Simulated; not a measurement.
# K2Co2Sn2, LDA: a self-consistent calculation at fixed positions

Program: an electronic-structure code (development build), plane waves with its own PAW datasets. The cell is a known structure type with other elements put in, at an estimated volume. It was generated, and needn't be a real material.

## Input

Lengths are in Å, energies in eV and positions fractional. Keys for the starting density, mixing and convergence are left out.

```yaml
crystal:
  lattice:
    - [2.05054529, 3.55164803, 0.0]
    - [-2.05054529, 3.55164803, 0.0]
    - [0.0, 0.0, 12.38906493]
  atoms:
    - { symbol: K, position: [0.3333, 0.3334, 0.7018] }
    - { symbol: K, position: [0.6666, 0.6667, 0.2018] }
    - { symbol: Co, position: [0.0, 0.0, 0.0] }
    - { symbol: Co, position: [0.0, 0.0, 0.5] }
    - { symbol: Sn, position: [0.3333, 0.3334, 0.3923] }
    - { symbol: Sn, position: [0.6666, 0.6667, 0.8923] }
kpoints:
  mp_grid: { grid: [5, 5, 2], shift: [0.0, 0.0, 0.5] }
magnetization:
  spin_polarized: false
scf:
  occupations: { method: fermi_dirac }
  lower_state_search: "off"
hamiltonian:
  pseudopotentials: { kind: paw }
  xc: lda
basis:
  ecutwfc: 420
```

## Result

- Free energy: -24872.6099 eV per cell, -4145.4350 eV per atom (its zero depends on the PAW datasets)
- Energy extrapolated to zero smearing: -24872.4694 eV per cell
- Valence electrons: 80
- k-points at the start of the run: 15
- Spin: not polarised

Electrons near each atom are the smooth valence density's integral over a sphere (radii in Å: K 1.40, Co 1.39, Sn 1.40). The spheres may overlap, only waves up to 11 Å⁻¹ are summed, and the values aren't ionic charges.

| Atom | Electrons |
|---|---|
| K 1 | 7.87 |
| K 2 | 7.87 |
| Co 3 | 16.19 |
| Co 4 | 16.19 |
| Sn 5 | 12.24 |
| Sn 6 | 12.24 |

Long-wave Fourier components of the smooth valence density, as its integral over the cell times exp(-iG·r), in electrons:

| h k l | d, Å | Re | Im |
|---|---|---|---|
| 0 0 2 | 6.194 | 24.4 | 15.1 |
| 0 1 0 | 3.552 | 12.1 | 0.00 |
| 1 0 0 | 3.552 | 12.1 | 0.00 |
| 1 1 0 | 3.552 | 12.1 | 0.00 |
| 0 1 1 | 3.414 | -0.57 | 15.1 |
| 0 1 -1 | 3.414 | 0.58 | 15.1 |
| 1 0 1 | 3.414 | -0.58 | 15.1 |
| 1 0 -1 | 3.414 | 0.57 | 15.1 |
| 1 1 1 | 3.414 | 0.57 | -15.1 |
| 1 1 -1 | 3.414 | -0.57 | -15.1 |
| 0 0 4 | 3.097 | 14.1 | 16.7 |
| 0 1 2 | 3.081 | 28.0 | -5.07 |
| 0 1 -2 | 3.081 | 28.0 | 5.07 |
| 1 0 2 | 3.081 | 28.0 | -5.07 |

This state isn't known to be the ground state.
